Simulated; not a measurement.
# Sb4Br4S4, PBE: a self-consistent calculation at fixed positions

Program: an electronic-structure code (development build), plane waves with its own PAW datasets. The cell is strained, with displaced atoms. It was generated, and needn't be a real material.

## Input

Lengths are in Å, energies in eV and positions fractional. Keys for the starting density, mixing and convergence are left out.

```yaml
crystal:
  lattice:
    - [8.368523, 0.035622, 0.212254]
    - [0.042221, 9.87731, 0.361465]
    - [0.102016, 0.14658, 3.903324]
  atoms:
    - { symbol: Sb, position: [0.104788, 0.124236, 0.269633] }
    - { symbol: Sb, position: [0.893791, 0.867926, 0.774917] }
    - { symbol: Sb, position: [0.624035, 0.365805, 0.254128] }
    - { symbol: Sb, position: [0.377157, 0.621727, 0.782959] }
    - { symbol: Br, position: [0.498732, 0.839312, 0.254254] }
    - { symbol: Br, position: [0.489273, 0.173286, 0.727872] }
    - { symbol: Br, position: [0.010081, 0.682439, 0.263209] }
    - { symbol: Br, position: [0.994643, 0.320561, 0.809547] }
    - { symbol: S, position: [0.832509, 0.047211, 0.313824] }
    - { symbol: S, position: [0.136111, 0.951111, 0.767676] }
    - { symbol: S, position: [0.319895, 0.450273, 0.267288] }
    - { symbol: S, position: [0.665053, 0.541144, 0.756751] }
kpoints:
  mp_grid: { grid: [2, 2, 5], shift: [0.0, 0.5, 0.0] }
magnetization:
  spin_polarized: false
scf:
  occupations: { method: fermi_dirac }
  lower_state_search: "off"
hamiltonian:
  pseudopotentials: { kind: paw }
  xc: pbe
basis:
  ecutwfc: 420
```

## Result

- Free energy: -40682.4821 eV per cell, -3390.2068 eV per atom (its zero depends on the PAW datasets)
- Energy extrapolated to zero smearing: -40682.4815 eV per cell
- Valence electrons: 112
- k-points at the start of the run: 10
- Spin: not polarised

Electrons near each atom are the smooth valence density's integral over a sphere (radii in Å: Sb 1.40, Br 1.40, S 1.32). The spheres may overlap, only waves up to 11 Å⁻¹ are summed, and the values aren't ionic charges.

| Atom | Electrons |
|---|---|
| Sb 1 | 13.01 |
| Sb 2 | 13.18 |
| Sb 3 | 12.87 |
| Sb 4 | 12.90 |
| Br 5 | 6.00 |
| Br 6 | 6.04 |
| Br 7 | 6.06 |
| Br 8 | 6.05 |
| S 9 | 5.38 |
| S 10 | 5.57 |
| S 11 | 5.27 |
| S 12 | 5.30 |

Long-wave Fourier components of the smooth valence density, as its integral over the cell times exp(-iG·r), in electrons:

| h k l | d, Å | Re | Im |
|---|---|---|---|
| 0 1 0 | 9.857 | 0.99 | -0.68 |
| 1 0 0 | 8.360 | 3.11 | -0.10 |
| 1 1 0 | 6.393 | 27.8 | 2.08 |
| 1 -1 0 | 6.358 | 24.5 | -0.39 |
| 0 2 0 | 4.928 | 1.15 | 0.94 |
| 1 2 0 | 4.256 | -22.6 | -0.99 |
| 1 -2 0 | 4.235 | 21.1 | -1.24 |
| 2 0 0 | 4.180 | 16.5 | -0.39 |
| 0 0 1 | 3.892 | 1.46 | -0.27 |
| 2 1 0 | 3.856 | -19.2 | 0.04 |
| 2 -1 0 | 3.841 | 30.2 | -1.10 |
| 0 1 1 | 3.714 | -22.0 | 2.30 |
| 1 0 1 | 3.599 | 1.10 | -0.55 |
| 0 1 -1 | 3.532 | 16.5 | 3.93 |

This state isn't known to be the ground state.
